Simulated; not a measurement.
# Zn4Mn2Cu2S8, PBE +U: a self-consistent calculation at fixed positions

Program: an electronic-structure code (development build), plane waves with its own PAW datasets. The cell is a known structure type with other elements put in, at an estimated volume. It was generated, and needn't be a real material.

## Input

Lengths are in Å, energies in eV and positions fractional. Keys for the starting density, mixing and convergence are left out.

```yaml
crystal:
  lattice:
    - [5.37023064, 5.37023064, 0.0]
    - [-5.37023064, 5.37023064, 0.0]
    - [2.68511583, 2.68511583, -5.30118322]
  atoms:
    - { symbol: Zn, position: [0.0, 0.75, 0.5] }
    - { symbol: Zn, position: [0.5, 0.25, 0.5] }
    - { symbol: Zn, position: [0.0, 0.25, 0.5] }
    - { symbol: Zn, position: [0.5, 0.75, 0.5] }
    - { symbol: Mn, position: [0.0, 0.0, 0.0] }
    - { symbol: Mn, position: [0.5, 0.5, 0.0] }
    - { symbol: Cu, position: [0.0, 0.5, 0.0] }
    - { symbol: Cu, position: [0.5, 0.0, 0.0] }
    - { symbol: S, position: [0.12745, 0.5, 0.25288] }
    - { symbol: S, position: [0.62745, 0.0, 0.25288] }
    - { symbol: S, position: [0.12644, 0.24611, 0.74712] }
    - { symbol: S, position: [0.62644, 0.74611, 0.74712] }
    - { symbol: S, position: [0.11967, 0.0, 0.25288] }
    - { symbol: S, position: [0.61967, 0.5, 0.25288] }
    - { symbol: S, position: [0.12644, 0.75389, 0.74712] }
    - { symbol: S, position: [0.62644, 0.25389, 0.74712] }
kpoints:
  mp_grid: { grid: [3, 3, 4], shift: [0.5, 0.5, 0.0] }
magnetization:
  spin_polarized: true
  magnetic_field: 42.38
scf:
  occupations: { method: fermi_dirac }
hamiltonian:
  pseudopotentials: { kind: paw }
  xc: pbe
  hubbard:
    projectors: all-electron-ortho-atomic
    sites:
      - { species: Cu, l: d, u_eff: 6.49 }
      - { species: Mn, l: d, u_eff: 6.48 }
basis:
  ecutwfc: 420
```

## Result

- Free energy: -41544.7577 eV per cell, -2596.5474 eV per atom (its zero depends on the PAW datasets)
- Energy extrapolated to zero smearing: -41544.6634 eV per cell
- Valence electrons: 164
- k-points at the start of the run: 19 (the crystal's symmetry wasn't imposed)
- Spin: collinear
- Total spin moment of the cell: about 8.1 μB

Electrons near each atom are the smooth valence density's integral over a sphere (radii in Å: Zn 1.40, Mn 1.40, Cu 1.40, S 1.32). The spheres may overlap, only waves up to 11 Å⁻¹ are summed, and the values aren't ionic charges. The spin moments are the program's own, from other spheres that don't overlap.

| Atom | Electrons | Spin moment, μB |
|---|---|---|
| Zn 1 | 11.56 | -0.01 |
| Zn 2 | 11.56 | -0.01 |
| Zn 3 | 11.56 | -0.01 |
| Zn 4 | 11.56 | -0.01 |
| Mn 5 | 14.38 | 4.13 |
| Mn 6 | 14.38 | 4.13 |
| Cu 7 | 18.68 | -0.09 |
| Cu 8 | 18.68 | -0.09 |
| S 9 | 5.48 | -0.11 |
| S 10 | 5.48 | -0.11 |
| S 11 | 5.48 | -0.11 |
| S 12 | 5.48 | -0.11 |
| S 13 | 5.48 | -0.11 |
| S 14 | 5.48 | -0.11 |
| S 15 | 5.48 | -0.11 |
| S 16 | 5.48 | -0.11 |

Long-wave Fourier components of the smooth valence density, as its integral over the cell times exp(-iG·r), in electrons:

| h k l | d, Å | Re | Im |
|---|---|---|---|
| 0 0 1 | 5.301 | 18.0 | 0.00 |
| 1 1 1 | 4.791 | -8.11 | 0.00 |
| 1 -1 1 | 4.791 | -8.11 | 0.00 |
| 1 1 0 | 4.791 | -8.11 | 0.00 |
| 1 -1 0 | 4.791 | -8.11 | 0.00 |
| 0 2 0 | 3.797 | 17.6 | 0.00 |
| 2 0 1 | 3.797 | 17.6 | 0.00 |
| 2 0 2 | 3.087 | 84.5 | 22.2 |
| 0 2 1 | 3.087 | 84.5 | -22.2 |
| 0 2 -1 | 3.087 | 84.5 | 22.2 |
| 2 0 0 | 3.087 | 84.5 | -22.2 |
| 1 1 2 | 2.952 | -9.03 | 0.00 |
| 1 -1 2 | 2.952 | -9.03 | 0.00 |
| 1 1 -1 | 2.952 | -9.03 | 0.00 |

This state isn't known to be the ground state.
